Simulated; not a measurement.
# Ge8Li8, r2SCAN: a self-consistent calculation at fixed positions

Program: an electronic-structure code (development build), plane waves with its own PAW datasets. The cell is disordered. It was generated, and needn't be a real material.

## Input

Lengths are in Å, energies in eV and positions fractional. Keys for the starting density, mixing and convergence are left out.

```yaml
crystal:
  lattice:
    - [6.435422, -0.16662, 0.260097]
    - [0.491167, 7.212234, -0.57099]
    - [0.583154, 0.970953, 6.147851]
  atoms:
    - { symbol: Ge, position: [0.832561, 0.711805, 0.819572] }
    - { symbol: Ge, position: [0.287892, 0.666145, 0.322009] }
    - { symbol: Ge, position: [0.253438, 0.298498, 0.869621] }
    - { symbol: Ge, position: [0.436912, 0.924493, 0.54498] }
    - { symbol: Ge, position: [0.952628, 0.854052, 0.433856] }
    - { symbol: Ge, position: [0.348539, 0.911275, 0.964372] }
    - { symbol: Ge, position: [0.231978, 0.648924, 0.752003] }
    - { symbol: Ge, position: [0.95632, 0.550342, 0.169608] }
    - { symbol: Li, position: [0.91357, 0.326445, 0.528408] }
    - { symbol: Li, position: [0.032432, 0.026587, 0.765333] }
    - { symbol: Li, position: [0.671554, 0.869102, 0.172315] }
    - { symbol: Li, position: [0.190888, 0.132686, 0.265926] }
    - { symbol: Li, position: [0.541279, 0.49928, 0.030303] }
    - { symbol: Li, position: [0.546089, 0.259656, 0.384251] }
    - { symbol: Li, position: [0.607911, 0.587019, 0.540634] }
    - { symbol: Li, position: [0.644089, 0.16563, 0.881401] }
kpoints:
  mp_grid: { grid: [3, 3, 3], shift: [0.5, 0.0, 0.0] }
magnetization:
  spin_polarized: false
scf:
  occupations: { method: fermi_dirac }
  lower_state_search: "off"
hamiltonian:
  pseudopotentials: { kind: paw }
  xc: r2scan
basis:
  ecutwfc: 500
```

## Result

- Free energy: -36063.1737 eV per cell, -2253.9484 eV per atom (its zero depends on the PAW datasets)
- Energy extrapolated to zero smearing: -36063.0741 eV per cell
- Valence electrons: 136
- k-points at the start of the run: 14
- Spin: not polarised

Electrons near each atom are the smooth valence density's integral over a sphere (radii in Å: Ge 1.40, Li 1.40). The spheres may overlap, only waves up to 11 Å⁻¹ are summed, and the values aren't ionic charges.

| Atom | Electrons |
|---|---|
| Ge 1 | 12.99 |
| Ge 2 | 13.01 |
| Ge 3 | 12.78 |
| Ge 4 | 12.93 |
| Ge 5 | 12.89 |
| Ge 6 | 12.97 |
| Ge 7 | 13.09 |
| Ge 8 | 12.83 |
| Li 9 | 2.55 |
| Li 10 | 2.87 |
| Li 11 | 2.85 |
| Li 12 | 2.67 |
| Li 13 | 2.73 |
| Li 14 | 2.52 |
| Li 15 | 2.83 |
| Li 16 | 2.60 |

Long-wave Fourier components of the smooth valence density, as the integral over the cell of the density times exp(-iG·r), in electrons:

| h k l | d, Å | Re | Im |
|---|---|---|---|
| 0 1 0 | 7.223 | -1.81 | 42.6 |
| 1 0 0 | 6.386 | 5.60 | -29.0 |
| 0 0 1 | 6.180 | 2.11 | 10.6 |
| 0 1 1 | 4.891 | -9.31 | -5.85 |
| 1 1 0 | 4.853 | -15.1 | 6.07 |
| 1 0 1 | 4.751 | 7.60 | -12.5 |
| 1 -1 0 | 4.719 | -16.5 | -8.81 |
| 0 1 -1 | 4.522 | -12.5 | -16.1 |
| 1 0 -1 | 4.185 | -6.55 | 1.32 |
| 1 1 1 | 4.127 | -19.3 | -14.1 |
| 1 -1 1 | 3.828 | 1.42 | 4.51 |
| 1 -1 -1 | 3.677 | 4.25 | -15.1 |
| 0 2 0 | 3.612 | -9.27 | 1.71 |
| 1 1 -1 | 3.567 | -17.1 | 2.45 |

This state isn't known to be the ground state.
